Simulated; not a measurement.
# Sn2S4, r2SCAN: a self-consistent calculation at fixed positions

Program: an electronic-structure code (development build), plane waves with its own PAW datasets. The cell is strained, with displaced atoms. It was generated, and needn't be a real material.

## Input

Lengths are in Å, energies in eV and positions fractional. Keys for the starting density, mixing and convergence are left out.

```yaml
crystal:
  lattice:
    - [5.35712, 2.970371, 0.051651]
    - [-1.863878, 3.105768, -0.012789]
    - [3.659694, -0.061843, 5.300566]
  atoms:
    - { symbol: Sn, position: [0.967468, 0.975323, 0.030242] }
    - { symbol: Sn, position: [0.532978, 0.397138, 0.968255] }
    - { symbol: S, position: [0.197879, 0.106312, 0.268751] }
    - { symbol: S, position: [0.718218, 0.523176, 0.284543] }
    - { symbol: S, position: [0.31697, 0.324448, 0.717513] }
    - { symbol: S, position: [0.820324, 0.818312, 0.722144] }
kpoints:
  mp_grid: { grid: [4, 5, 4], shift: [0.5, 0.0, 0.0] }
magnetization:
  spin_polarized: false
scf:
  occupations: { method: fermi_dirac }
  lower_state_search: "off"
hamiltonian:
  pseudopotentials: { kind: paw }
  xc: r2scan
basis:
  ecutwfc: 500
```

## Result

- Free energy: -15701.3086 eV per cell, -2616.8848 eV per atom (its zero depends on the PAW datasets)
- Energy extrapolated to zero smearing: -15701.3075 eV per cell
- Valence electrons: 52
- k-points at the start of the run: 40
- Spin: not polarised

Electrons near each atom are the smooth valence density's integral over a sphere (radii in Å: Sn 1.40, S 1.32). The spheres may overlap, only waves up to 11 Å⁻¹ are summed, and the values aren't ionic charges.

| Atom | Electrons |
|---|---|
| Sn 1 | 12.52 |
| Sn 2 | 12.35 |
| S 3 | 5.38 |
| S 4 | 5.57 |
| S 5 | 5.34 |
| S 6 | 5.50 |

Long-wave Fourier components of the smooth valence density, as the integral over the cell of the density times exp(-iG·r), in electrons:

| h k l | d, Å | Re | Im |
|---|---|---|---|
| 1 0 1 | 5.332 | 0.20 | -0.59 |
| 0 0 1 | 5.268 | 18.8 | 0.07 |
| 1 0 0 | 5.254 | 0.65 | 4.54 |
| 0 1 -1 | 3.431 | 2.42 | -1.19 |
| 0 1 0 | 3.416 | 0.93 | -5.49 |
| 1 -1 1 | 3.164 | 9.14 | -3.22 |
| 1 1 0 | 3.070 | 10.9 | 5.27 |
| 1 0 2 | 3.069 | -1.07 | -2.95 |
| 2 0 1 | 3.061 | 10.8 | 0.79 |
| 1 0 -1 | 3.024 | 0.03 | 6.54 |
| 1 -1 2 | 2.730 | 8.14 | -3.47 |
| 1 -1 0 | 2.695 | 18.9 | -8.31 |
| 2 0 2 | 2.666 | 22.3 | -1.07 |
| 1 1 1 | 2.656 | 6.30 | 3.59 |

This state isn't known to be the ground state.
